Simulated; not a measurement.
# Te4K4Na4, a composed functional: a self-consistent calculation at fixed positions

Program: an electronic-structure code (development build), plane waves with its own PAW datasets. The cell is strained, with displaced atoms. It was generated, and needn't be a real material.

## Input

Lengths are in Å, energies in eV and positions fractional. Keys for the starting density, mixing and convergence are left out.

```yaml
crystal:
  lattice:
    - [8.39774, 0.099863, 0.048278]
    - [0.060169, 5.116128, 0.008439]
    - [0.052493, 0.015229, 9.324744]
  atoms:
    - { symbol: Te, position: [0.302813, 0.323912, 0.866689] }
    - { symbol: Te, position: [0.204184, 0.681768, 0.360375] }
    - { symbol: Te, position: [0.816808, 0.192127, 0.637561] }
    - { symbol: Te, position: [0.721863, 0.758411, 0.102552] }
    - { symbol: K, position: [0.994719, 0.292043, 0.195545] }
    - { symbol: K, position: [0.496115, 0.700606, 0.652809] }
    - { symbol: K, position: [0.528773, 0.250436, 0.297821] }
    - { symbol: K, position: [0.028816, 0.679978, 0.81458] }
    - { symbol: Na, position: [0.14868, 0.199657, 0.592564] }
    - { symbol: Na, position: [0.347413, 0.754846, 0.077769] }
    - { symbol: Na, position: [0.667009, 0.322143, 0.882287] }
    - { symbol: Na, position: [0.852602, 0.702545, 0.390852] }
kpoints:
  mp_grid: { grid: [2, 4, 2], shift: [0.5, 0.0, 0.0] }
magnetization:
  spin_polarized: false
scf:
  occupations: { method: cold, width: 0.0103 }
  lower_state_search: "off"
hamiltonian:
  pseudopotentials: { kind: paw }
  xc: { exchange: pbe, correlation: vwn5 }
basis:
  ecutwfc: 420
```

## Result

- Free energy: -40397.6684 eV per cell, -3366.4724 eV per atom (its zero depends on the PAW datasets)
- Energy extrapolated to zero smearing: -40397.6684 eV per cell
- Valence electrons: 136
- k-points at the start of the run: 8
- Spin: not polarised

Electrons near each atom are the smooth valence density's integral over a sphere (radii in Å: Te 1.40, K 1.40, Na 1.40). The spheres may overlap, only waves up to 11 Å⁻¹ are summed, and the values aren't ionic charges.

| Atom | Electrons |
|---|---|
| Te 1 | 14.28 |
| Te 2 | 14.25 |
| Te 3 | 14.26 |
| Te 4 | 14.24 |
| K 5 | 7.87 |
| K 6 | 7.84 |
| K 7 | 7.83 |
| K 8 | 7.89 |
| Na 9 | 8.32 |
| Na 10 | 8.29 |
| Na 11 | 8.36 |
| Na 12 | 8.30 |

Long-wave Fourier components of the smooth valence density, as the integral over the cell of the density times exp(-iG·r), in electrons:

| h k l | d, Å | Re | Im |
|---|---|---|---|
| 0 0 1 | 9.324 | 1.73 | 1.77 |
| 1 0 0 | 8.396 | 3.91 | 0.33 |
| 1 0 1 | 6.275 | -13.7 | 0.52 |
| 1 0 -1 | 6.204 | -15.2 | 2.50 |
| 0 1 0 | 5.115 | -16.1 | 1.12 |
| 0 0 2 | 4.662 | -10.4 | 0.23 |
| 0 1 1 | 4.490 | 21.5 | 4.06 |
| 0 1 -1 | 4.479 | -33.1 | 2.87 |
| 1 1 0 | 4.415 | 3.02 | 7.53 |
| 1 -1 0 | 4.323 | -0.66 | 9.87 |
| 2 0 0 | 4.198 | -25.0 | 2.54 |
| 1 0 2 | 4.096 | 18.7 | 0.35 |
| 1 0 -2 | 4.056 | -25.6 | 0.78 |
| 1 1 1 | 4.003 | -10.1 | 9.11 |

This state isn't known to be the ground state.
